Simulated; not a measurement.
# ZnF6Sn, RPBE with spin-orbit coupling: a self-consistent calculation at fixed positions

Program: an electronic-structure code (development build), plane waves with its own PAW datasets. The cell is strained, with displaced atoms. It was generated, and needn't be a real material.

## Input

Lengths are in Å, energies in eV and positions fractional. Keys for the starting density, mixing and convergence are left out.

```yaml
crystal:
  lattice:
    - [5.229915, -0.022497, 0.001016]
    - [-2.63444, 4.511961, 0.008869]
    - [-2.620556, 1.521035, 4.614175]
  atoms:
    - { symbol: Zn, position: [0.553103, 0.524504, 0.522385] }
    - { symbol: F, position: [0.466663, 0.962546, 0.248743] }
    - { symbol: F, position: [0.989521, 0.162795, 0.258035] }
    - { symbol: F, position: [0.819499, 0.581353, 0.272785] }
    - { symbol: F, position: [0.550501, 0.032192, 0.729429] }
    - { symbol: F, position: [0.943945, 0.71684, 0.780212] }
    - { symbol: F, position: [0.238287, 0.428496, 0.744998] }
    - { symbol: Sn, position: [0.991692, 0.003147, 0.95268] }
kpoints:
  mp_grid: { grid: [4, 4, 4], shift: [0.5, 0.5, 0.5] }
magnetization:
  noncollinear: true
  spin_orbit: true
scf:
  occupations: { method: fermi_dirac }
hamiltonian:
  pseudopotentials: { kind: paw_fr }
  xc: rpbe
basis:
  ecutwfc: 420
```

## Result

- Free energy: -14222.3942 eV per cell, -1777.7993 eV per atom (its zero depends on the PAW datasets)
- Energy extrapolated to zero smearing: -14222.3942 eV per cell
- Valence electrons: 68
- k-points at the start of the run: 32
- Spin: spinor wavefunctions, with every site's spin moment under 0.01 μB

Electrons near each atom are the smooth valence density's integral over a sphere (radii in Å: Zn 1.40, F 0.96, Sn 1.40). The spheres may overlap, only waves up to 11 Å⁻¹ are summed, and the values aren't ionic charges.

| Atom | Electrons |
|---|---|
| Zn 1 | 10.93 |
| F 2 | 6.64 |
| F 3 | 6.63 |
| F 4 | 6.67 |
| F 5 | 6.67 |
| F 6 | 6.74 |
| F 7 | 6.69 |
| Sn 8 | 12.23 |

Long-wave Fourier components of the smooth valence density, as the integral over the cell of the density times exp(-iG·r), in electrons:

| h k l | d, Å | Re | Im |
|---|---|---|---|
| 0 0 1 | 4.612 | -0.79 | 4.10 |
| 1 -1 -1 | 4.315 | 1.74 | -2.56 |
| 1 0 0 | 4.287 | 4.08 | 6.34 |
| 0 1 0 | 4.275 | 3.66 | 2.59 |
| 1 -1 0 | 3.792 | 12.6 | -1.16 |
| 0 1 1 | 3.780 | 14.7 | -3.58 |
| 1 0 -1 | 3.771 | 12.4 | -2.07 |
| 1 -1 -2 | 2.753 | 15.8 | -5.21 |
| 1 0 1 | 2.747 | 20.7 | -3.49 |
| 0 1 -1 | 2.737 | 17.2 | 2.52 |
| 2 -1 -1 | 2.615 | 1.51 | -4.57 |
| 1 -2 -1 | 2.612 | 1.70 | 2.34 |
| 1 1 0 | 2.593 | -1.33 | -1.50 |
| 0 1 2 | 2.361 | -5.89 | 3.79 |

This state isn't known to be the ground state.
